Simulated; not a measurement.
# Ti3Se6Co, r2SCAN: a self-consistent calculation at fixed positions

Program: an electronic-structure code (development build), plane waves with its own PAW datasets. The cell is a known structure type with other elements put in, then strained and with its atoms displaced. It was generated, and needn't be a real material.

## Input

Lengths are in Å, energies in eV and positions fractional. Keys for the starting density, mixing and convergence are left out.

```yaml
crystal:
  lattice:
    - [6.512017, 0.110121, -0.010428]
    - [-3.160641, 5.437578, 0.013698]
    - [-3.234257, 1.785249, 6.002619]
  atoms:
    - { symbol: Ti, position: [0.307182, 0.682968, 0.012917] }
    - { symbol: Ti, position: [0.678761, 0.350119, 0.9867] }
    - { symbol: Se, position: [0.576788, 0.709453, 0.743904] }
    - { symbol: Se, position: [0.269827, 0.076194, 0.736468] }
    - { symbol: Se, position: [0.900739, 0.452396, 0.727622] }
    - { symbol: Se, position: [0.41024, 0.220111, 0.233883] }
    - { symbol: Se, position: [0.773538, 0.905292, 0.25672] }
    - { symbol: Se, position: [0.079065, 0.568166, 0.268999] }
    - { symbol: Ti, position: [0.005835, 0.994039, 0.029259] }
    - { symbol: Co, position: [0.538282, 0.511728, 0.516989] }
kpoints:
  mp_grid: { grid: [4, 4, 3], shift: [0.5, 0.0, 0.5] }
magnetization:
  spin_polarized: false
scf:
  occupations: { method: fermi_dirac }
  lower_state_search: "off"
hamiltonian:
  pseudopotentials: { kind: paw }
  xc: r2scan
basis:
  ecutwfc: 500
```

## Result

- Free energy: -45522.7128 eV per cell, -4552.2713 eV per atom (its zero depends on the PAW datasets)
- Energy extrapolated to zero smearing: -45522.5891 eV per cell
- Valence electrons: 149
- k-points at the start of the run: 24
- Spin: not polarised

Electrons near each atom are the smooth valence density's integral over a sphere (radii in Å: Ti 1.40, Se 1.40, Co 1.39). The spheres may overlap, only waves up to 11 Å⁻¹ are summed, and the values aren't ionic charges.

| Atom | Electrons |
|---|---|
| Ti 1 | 10.76 |
| Ti 2 | 10.97 |
| Se 3 | 15.21 |
| Se 4 | 15.10 |
| Se 5 | 15.19 |
| Se 6 | 15.12 |
| Se 7 | 15.16 |
| Se 8 | 15.12 |
| Ti 9 | 10.79 |
| Co 10 | 16.67 |

Long-wave Fourier components of the smooth valence density, as its integral over the cell times exp(-iG·r), in electrons:

| h k l | d, Å | Re | Im |
|---|---|---|---|
| 0 0 1 | 5.995 | 10.3 | -0.17 |
| 1 0 0 | 5.419 | -13.0 | 3.42 |
| 1 -1 -1 | 5.281 | -20.8 | -0.88 |
| 0 1 0 | 5.246 | -18.1 | 5.35 |
| 1 0 -1 | 4.808 | 15.5 | 3.66 |
| 1 -1 0 | 4.693 | 14.4 | -13.5 |
| 0 1 1 | 4.692 | 15.0 | -10.7 |
| 1 0 1 | 3.524 | 8.98 | -12.1 |
| 1 -1 -2 | 3.493 | 13.0 | 9.72 |
| 0 1 -1 | 3.473 | 16.6 | 6.76 |
| 2 -1 -1 | 3.255 | -0.24 | 3.17 |
| 1 1 0 | 3.238 | -0.38 | -6.86 |
| 1 -2 -1 | 3.145 | 6.18 | 11.9 |
| 1 0 -2 | 3.041 | -8.04 | -0.60 |

This state isn't known to be the ground state.
